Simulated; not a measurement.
# Sn8Zn8, r2SCAN: a self-consistent calculation at fixed positions

Program: an electronic-structure code (development build), plane waves with its own PAW datasets. The cell is a known structure type with other elements put in, then strained and with its atoms displaced. It was generated, and needn't be a real material.

## Input

Lengths are in Å, energies in eV and positions fractional. Keys for the starting density, mixing and convergence are left out.

```yaml
crystal:
  lattice:
    - [-0.020851, -0.015445, 6.489892]
    - [5.295631, -5.30502, 3.240544]
    - [5.32741, 5.315948, -3.274502]
  atoms:
    - { symbol: Sn, position: [0.522144, 0.1613, 0.059814] }
    - { symbol: Sn, position: [0.220518, 0.436512, 0.154512] }
    - { symbol: Sn, position: [0.112485, 0.346379, 0.435763] }
    - { symbol: Sn, position: [0.981562, 0.051397, 0.349217] }
    - { symbol: Sn, position: [0.459109, 0.832457, 0.941801] }
    - { symbol: Sn, position: [0.811743, 0.564644, 0.836111] }
    - { symbol: Sn, position: [0.888202, 0.647693, 0.560215] }
    - { symbol: Sn, position: [0.02341, 0.91949, 0.656068] }
    - { symbol: Zn, position: [0.937357, 0.199416, 0.971618] }
    - { symbol: Zn, position: [0.657657, 0.534538, 0.199885] }
    - { symbol: Zn, position: [0.672053, 0.298743, 0.531288] }
    - { symbol: Zn, position: [0.491848, 0.978706, 0.31651] }
    - { symbol: Zn, position: [0.048422, 0.804795, 0.01835] }
    - { symbol: Zn, position: [0.357436, 0.480232, 0.809255] }
    - { symbol: Zn, position: [0.332371, 0.694897, 0.461244] }
    - { symbol: Zn, position: [0.50596, 0.024315, 0.677412] }
kpoints:
  mp_grid: { grid: [3, 3, 3], shift: [0.0, 0.0, 0.5] }
magnetization:
  spin_polarized: false
scf:
  occupations: { method: fermi_dirac }
  lower_state_search: "off"
hamiltonian:
  pseudopotentials: { kind: paw }
  xc: r2scan
basis:
  ecutwfc: 500
```

## Result

- Free energy: -74906.8984 eV per cell, -4681.6812 eV per atom (its zero depends on the PAW datasets)
- Energy extrapolated to zero smearing: -74906.8154 eV per cell
- Valence electrons: 208
- k-points at the start of the run: 14
- Spin: not polarised

Electrons near each atom are the smooth valence density's integral over a sphere (radii in Å: Sn 1.40, Zn 1.40). The spheres may overlap, only waves up to 11 Å⁻¹ are summed, and the values aren't ionic charges.

| Atom | Electrons |
|---|---|
| Sn 1 | 12.37 |
| Sn 2 | 12.36 |
| Sn 3 | 12.38 |
| Sn 4 | 12.32 |
| Sn 5 | 12.33 |
| Sn 6 | 12.33 |
| Sn 7 | 12.48 |
| Sn 8 | 12.39 |
| Zn 9 | 10.96 |
| Zn 10 | 11.02 |
| Zn 11 | 10.97 |
| Zn 12 | 11.00 |
| Zn 13 | 11.01 |
| Zn 14 | 11.01 |
| Zn 15 | 10.99 |
| Zn 16 | 10.96 |

Long-wave Fourier components of the smooth valence density, as its integral over the cell times exp(-iG·r), in electrons:

| h k l | d, Å | Re | Im |
|---|---|---|---|
| 0 0 1 | 7.513 | -2.21 | 0.02 |
| 0 1 0 | 7.498 | -1.80 | 2.74 |
| 1 0 -1 | 5.554 | -2.67 | -4.22 |
| 1 1 -1 | 5.547 | 2.35 | -0.06 |
| 1 0 0 | 5.524 | 0.53 | -0.92 |
| 1 1 0 | 5.522 | 0.02 | 1.98 |
| 0 1 1 | 5.311 | -18.4 | -0.86 |
| 0 1 -1 | 5.303 | 13.5 | 0.55 |
| 1 0 -2 | 3.849 | 9.08 | -3.41 |
| 1 1 -2 | 3.845 | -17.9 | -2.65 |
| 1 -1 -1 | 3.837 | -13.5 | 3.49 |
| 1 2 -1 | 3.831 | -8.22 | 0.19 |
| 1 -1 0 | 3.825 | -11.1 | -2.45 |
| 1 2 0 | 3.824 | 15.6 | 2.80 |

This state isn't known to be the ground state.
